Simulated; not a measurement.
# Ag2S4Co2, PBE: a self-consistent calculation at fixed positions

Program: an electronic-structure code (development build), plane waves with its own PAW datasets. The cell is a known structure type with other elements put in, then strained and with its atoms displaced. It was generated, and needn't be a real material.

## Input

Lengths are in Å, energies in eV and positions fractional. Keys for the starting density, mixing and convergence are left out.

```yaml
crystal:
  lattice:
    - [0.002716, 5.753465, -0.101319]
    - [5.55716, 0.002716, -0.147471]
    - [2.914121, 2.97028, -5.363238]
  atoms:
    - { symbol: Ag, position: [0.00978, 0.006204, 0.997161] }
    - { symbol: Ag, position: [0.737814, 0.261575, 0.508028] }
    - { symbol: S, position: [0.356273, 0.406785, 0.752972] }
    - { symbol: S, position: [0.585443, 0.12493, 0.248818] }
    - { symbol: S, position: [0.881768, 0.850987, 0.748726] }
    - { symbol: S, position: [0.169837, 0.631843, 0.22951] }
    - { symbol: Co, position: [0.487056, 0.483362, 0.010741] }
    - { symbol: Co, position: [0.263507, 0.742718, 0.495778] }
kpoints:
  mp_grid: { grid: [4, 4, 4], shift: [0.5, 0.0, 0.0] }
magnetization:
  spin_polarized: false
scf:
  occupations: { method: fermi_dirac, width: 0.0568 }
  lower_state_search: "off"
hamiltonian:
  pseudopotentials: { kind: paw }
  xc: pbe
basis:
  ecutwfc: 420
```

## Result

- Free energy: -29041.8144 eV per cell, -3630.2268 eV per atom (its zero depends on the PAW datasets)
- Energy extrapolated to zero smearing: -29041.7632 eV per cell
- Valence electrons: 96
- k-points at the start of the run: 32
- Spin: not polarised

Electrons near each atom are the smooth valence density's integral over a sphere (radii in Å: Ag 1.40, S 1.32, Co 1.39). The spheres may overlap, only waves up to 11 Å⁻¹ are summed, and the values aren't ionic charges.

| Atom | Electrons |
|---|---|
| Ag 1 | 18.13 |
| Ag 2 | 18.03 |
| S 3 | 5.45 |
| S 4 | 5.38 |
| S 5 | 5.26 |
| S 6 | 5.35 |
| Co 7 | 16.66 |
| Co 8 | 16.69 |

Long-wave Fourier components of the smooth valence density, as its integral over the cell times exp(-iG·r), in electrons:

| h k l | d, Å | Re | Im |
|---|---|---|---|
| 0 0 1 | 5.231 | 0.65 | -0.26 |
| 1 0 1 | 5.116 | 1.49 | -0.43 |
| 0 1 1 | 5.013 | 2.72 | -0.72 |
| 1 0 0 | 4.966 | -2.50 | -3.17 |
| 0 1 0 | 4.801 | -1.60 | -1.98 |
| 1 -1 0 | 3.995 | 0.23 | -0.61 |
| 1 1 1 | 3.993 | -0.31 | 1.48 |
| 1 1 2 | 3.273 | 53.3 | -13.1 |
| 1 -1 -1 | 3.195 | 51.7 | -10.3 |
| 1 -1 1 | 3.155 | 50.8 | 9.63 |
| 1 1 0 | 3.083 | 50.9 | 11.1 |
| 1 0 2 | 3.030 | 0.31 | 1.34 |
| 0 1 2 | 3.025 | -2.26 | 0.01 |
| 1 0 -1 | 2.937 | 3.83 | -4.44 |

This state isn't known to be the ground state.
